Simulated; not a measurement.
# Ge10Ga5Li20, r2SCAN: a self-consistent calculation at fixed positions

Program: an electronic-structure code (development build), plane waves with its own PAW datasets. The cell is a slab in vacuum. It was generated, and needn't be a real material.

## Input

Lengths are in Å, energies in eV and positions fractional. Keys for the starting density, mixing and convergence are left out.

```yaml
crystal:
  lattice:
    - [6.74577, 0.0, 0.0]
    - [1.554369, -4.265083, 0.0]
    - [0.0, 0.0, 30.674228]
  atoms:
    - { symbol: Ge, position: [0.199736, 0.504539, 0.027039] }
    - { symbol: Ge, position: [0.068846, 0.098743, 0.156011] }
    - { symbol: Ge, position: [0.954102, 0.586963, 0.286769] }
    - { symbol: Ge, position: [0.843497, 0.139106, 0.404301] }
    - { symbol: Ge, position: [0.724309, 0.701276, 0.530964] }
    - { symbol: Ge, position: [0.789516, 0.677367, 0.016989] }
    - { symbol: Ge, position: [0.629362, 0.239682, 0.137432] }
    - { symbol: Ge, position: [0.534542, 0.810307, 0.268108] }
    - { symbol: Ge, position: [0.442658, 0.316215, 0.391621] }
    - { symbol: Ge, position: [0.34357, 0.898359, 0.516279] }
    - { symbol: Ga, position: [0.252332, 0.452335, 0.1153] }
    - { symbol: Ga, position: [0.133366, 0.990531, 0.239789] }
    - { symbol: Ga, position: [0.026718, 0.524527, 0.370945] }
    - { symbol: Ga, position: [0.918596, 0.066772, 0.495531] }
    - { symbol: Ga, position: [0.780928, 0.654916, 0.620332] }
    - { symbol: Li, position: [0.367435, 0.864147, 0.076256] }
    - { symbol: Li, position: [0.344266, 0.404804, 0.205455] }
    - { symbol: Li, position: [0.202705, 0.960286, 0.332054] }
    - { symbol: Li, position: [0.043528, 0.517975, 0.457596] }
    - { symbol: Li, position: [0.949333, 0.05583, 0.585235] }
    - { symbol: Li, position: [0.042037, 0.029787, 0.056379] }
    - { symbol: Li, position: [0.915865, 0.578345, 0.187286] }
    - { symbol: Li, position: [0.766753, 0.168138, 0.310065] }
    - { symbol: Li, position: [0.703392, 0.672721, 0.442258] }
    - { symbol: Li, position: [0.565751, 0.247148, 0.57177] }
    - { symbol: Li, position: [0.904254, 0.644744, 0.106207] }
    - { symbol: Li, position: [0.776262, 0.167119, 0.224828] }
    - { symbol: Li, position: [0.63573, 0.774895, 0.351516] }
    - { symbol: Li, position: [0.534657, 0.301079, 0.482332] }
    - { symbol: Li, position: [0.412723, 0.800625, 0.607411] }
    - { symbol: Li, position: [0.557591, 0.332213, 0.048133] }
    - { symbol: Li, position: [0.416401, 0.887772, 0.169977] }
    - { symbol: Li, position: [0.330914, 0.387835, 0.292967] }
    - { symbol: Li, position: [0.21232, 0.965567, 0.427548] }
    - { symbol: Li, position: [0.104002, 0.522059, 0.549882] }
kpoints:
  mp_grid: { grid: [3, 4, 1], shift: [0.0, 0.5, 0.0] }
magnetization:
  spin_polarized: false
scf:
  occupations: { method: fermi_dirac }
  lower_state_search: "off"
hamiltonian:
  pseudopotentials: { kind: paw }
  xc: r2scan
basis:
  ecutwfc: 500
```

## Result

- Free energy: -66084.6976 eV per cell, -1888.1342 eV per atom (its zero depends on the PAW datasets)
- Energy extrapolated to zero smearing: -66084.5115 eV per cell
- Valence electrons: 265
- k-points at the start of the run: 6
- Spin: not polarised

Electrons near each atom are the smooth valence density's integral over a sphere (radii in Å: Ge 1.40, Ga 1.40, Li 1.40). The spheres may overlap, only waves up to 11 Å⁻¹ are summed, and the values aren't ionic charges.

| Atom | Electrons |
|---|---|
| Ge 1 | 12.85 |
| Ge 2 | 13.01 |
| Ge 3 | 12.93 |
| Ge 4 | 12.97 |
| Ge 5 | 12.99 |
| Ge 6 | 12.61 |
| Ge 7 | 12.85 |
| Ge 8 | 12.86 |
| Ge 9 | 12.85 |
| Ge 10 | 12.89 |
| Ga 11 | 12.15 |
| Ga 12 | 12.03 |
| Ga 13 | 12.07 |
| Ga 14 | 12.02 |
| Ga 15 | 11.82 |
| Li 16 | 2.71 |
| Li 17 | 2.67 |
| Li 18 | 2.63 |
| Li 19 | 2.76 |
| Li 20 | 2.64 |
| Li 21 | 2.76 |
| Li 22 | 2.79 |
| Li 23 | 2.70 |
| Li 24 | 2.78 |
| Li 25 | 2.65 |
| Li 26 | 2.85 |
| Li 27 | 2.80 |
| Li 28 | 2.82 |
| Li 29 | 2.75 |
| Li 30 | 2.60 |
| Li 31 | 2.76 |
| Li 32 | 2.93 |
| Li 33 | 2.84 |
| Li 34 | 2.75 |
| Li 35 | 2.71 |

Long-wave Fourier components of the smooth valence density, as its integral over the cell times exp(-iG·r), in electrons:

| h k l | d, Å | Re | Im |
|---|---|---|---|
| 0 0 1 | 30.674 | -43.3 | -113 |
| 0 0 2 | 15.337 | 35.7 | -29.8 |
| 0 0 3 | 10.225 | -10.1 | -8.68 |
| 0 0 4 | 7.669 | 5.46 | -26.5 |
| 1 0 0 | 6.338 | 24.7 | 12.1 |
| 1 0 1 | 6.207 | -15.7 | -41.5 |
| 1 0 -1 | 6.207 | 15.4 | -12.0 |
| 0 0 5 | 6.135 | 6.27 | 1.93 |
| 1 0 2 | 5.857 | -3.23 | 16.7 |
| 1 0 -2 | 5.857 | 2.27 | 7.48 |
| 1 0 3 | 5.387 | -5.21 | 6.71 |
| 1 0 -3 | 5.387 | 18.6 | 12.2 |
| 0 0 6 | 5.112 | 8.74 | -8.79 |
| 1 0 4 | 4.885 | 4.24 | 0.86 |

This state isn't known to be the ground state.
